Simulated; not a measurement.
# In2Pr2Ag4, PBE: a self-consistent calculation at fixed positions

Program: an electronic-structure code (development build), plane waves with its own PAW datasets. The cell is disordered. It was generated, and needn't be a real material.

## Input

Lengths are in Å, energies in eV and positions fractional. Keys for the starting density, mixing and convergence are left out.

```yaml
crystal:
  lattice:
    - [4.687754, 0.328637, -0.004356]
    - [0.856182, 6.501441, -0.288344]
    - [1.345612, 0.160495, 6.032674]
  atoms:
    - { symbol: In, position: [0.091271, 0.204017, 0.96449] }
    - { symbol: In, position: [0.6129, 0.293295, 0.794875] }
    - { symbol: Pr, position: [0.27404, 0.679258, 0.066503] }
    - { symbol: Pr, position: [0.230746, 0.277499, 0.405741] }
    - { symbol: Ag, position: [0.794468, 0.987867, 0.486021] }
    - { symbol: Ag, position: [0.685023, 0.972866, 0.079092] }
    - { symbol: Ag, position: [0.544503, 0.625937, 0.466973] }
    - { symbol: Ag, position: [0.894366, 0.608837, 0.755343] }
kpoints:
  mp_grid: { grid: [4, 3, 3], shift: [0.5, 0.0, 0.5] }
magnetization:
  spin_polarized: false
scf:
  occupations: { method: fermi_dirac }
  lower_state_search: "off"
hamiltonian:
  pseudopotentials: { kind: paw }
  xc: pbe
basis:
  ecutwfc: 420
```

## Result

- Free energy: -55424.8172 eV per cell, -6928.1022 eV per atom (its zero depends on the PAW datasets)
- Energy extrapolated to zero smearing: -55424.3287 eV per cell
- Valence electrons: 128
- k-points at the start of the run: 18
- Spin: not polarised

Electrons near each atom are the smooth valence density's integral over a sphere (radii in Å: In 1.40, Pr 1.40, Ag 1.40). The spheres may overlap, only waves up to 11 Å⁻¹ are summed, and the values aren't ionic charges.

| Atom | Electrons |
|---|---|
| In 1 | 11.71 |
| In 2 | 11.82 |
| Pr 3 | 10.48 |
| Pr 4 | 10.50 |
| Ag 5 | 18.13 |
| Ag 6 | 18.24 |
| Ag 7 | 18.08 |
| Ag 8 | 18.20 |

Long-wave Fourier components of the smooth valence density, as its integral over the cell times exp(-iG·r), in electrons:

| h k l | d, Å | Re | Im |
|---|---|---|---|
| 0 1 0 | 6.428 | 2.54 | 4.75 |
| 0 0 1 | 6.031 | -3.30 | 7.16 |
| 1 0 0 | 4.492 | -4.06 | 27.5 |
| 0 1 -1 | 4.474 | 4.72 | 10.9 |
| 0 1 1 | 4.326 | 11.5 | -25.3 |
| 1 1 0 | 4.090 | -8.15 | 13.3 |
| 1 0 1 | 4.056 | -3.76 | 2.21 |
| 1 1 1 | 3.707 | -3.02 | -0.99 |
| 1 -1 0 | 3.376 | 14.1 | 22.9 |
| 1 0 -1 | 3.274 | 18.6 | -19.7 |
| 0 2 0 | 3.214 | 4.93 | -22.7 |
| 1 -1 1 | 3.207 | 6.55 | -10.5 |
| 1 1 -1 | 3.134 | -7.75 | 7.52 |
| 0 0 2 | 3.015 | 24.6 | 5.82 |

This state isn't known to be the ground state.
